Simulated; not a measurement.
# EuRh2As2, r2SCAN: a self-consistent calculation at fixed positions

Program: an electronic-structure code (development build), plane waves with its own PAW datasets. The cell is a known structure type with other elements put in, at an estimated volume. It was generated, and needn't be a real material.

## Input

Lengths are in Å, energies in eV and positions fractional. Keys for the starting density, mixing and convergence are left out.

```yaml
crystal:
  lattice:
    - [0.0, 3.952101, 0.0]
    - [3.952101, 0.0, 0.0]
    - [1.976051, 1.976051, -5.789844]
  atoms:
    - { symbol: Eu, position: [0.0, 0.0, 0.0] }
    - { symbol: Rh, position: [0.75, 0.25, 0.5] }
    - { symbol: Rh, position: [0.25, 0.75, 0.5] }
    - { symbol: As, position: [0.36109, 0.36109, 0.27782] }
    - { symbol: As, position: [0.63891, 0.63891, 0.72218] }
kpoints:
  mp_grid: { grid: [5, 5, 3], shift: [0.0, 0.0, 0.0] }
magnetization:
  spin_polarized: false
scf:
  occupations: { method: fermi_dirac, width: 0.0647 }
  lower_state_search: standard
hamiltonian:
  pseudopotentials: { kind: paw }
  xc: r2scan
basis:
  ecutwfc: 500
```

## Result

- Free energy: -31336.6826 eV per cell, -6267.3365 eV per atom (its zero depends on the PAW datasets)
- Energy extrapolated to zero smearing: -31336.6383 eV per cell
- Valence electrons: 81
- k-points at the start of the run: 38 (the crystal's symmetry wasn't imposed)
- Spin: not polarised

Electrons near each atom are the smooth valence density's integral over a sphere (radii in Å: Eu 1.40, Rh 1.40, As 1.40). The spheres may overlap, only waves up to 11 Å⁻¹ are summed, and the values aren't ionic charges.

| Atom | Electrons |
|---|---|
| Eu 1 | 14.72 |
| Rh 2 | 16.75 |
| Rh 3 | 16.75 |
| As 4 | 14.69 |
| As 5 | 14.69 |

Long-wave Fourier components of the smooth valence density, as its integral over the cell times exp(-iG·r), in electrons:

| h k l | d, Å | Re | Im |
|---|---|---|---|
| 0 0 1 | 5.790 | -20.2 | 0.00 |
| 0 1 1 | 3.740 | -3.29 | 0.00 |
| 1 0 1 | 3.740 | -3.28 | 0.00 |
| 0 1 0 | 3.740 | -3.29 | 0.00 |
| 1 0 0 | 3.740 | -3.28 | 0.00 |
| 0 0 2 | 2.895 | 11.5 | 0.00 |
| 1 -1 0 | 2.795 | 7.94 | 0.00 |
| 1 1 1 | 2.795 | 7.95 | 0.00 |
| 0 1 2 | 2.761 | 25.3 | 0.00 |
| 1 0 2 | 2.761 | 25.3 | 0.00 |
| 0 1 -1 | 2.761 | 25.3 | 0.00 |
| 1 0 -1 | 2.761 | 25.3 | 0.00 |
| 1 1 2 | 2.517 | 23.1 | 0.00 |
| 1 -1 1 | 2.517 | 23.1 | 0.00 |

This state isn't known to be the ground state.
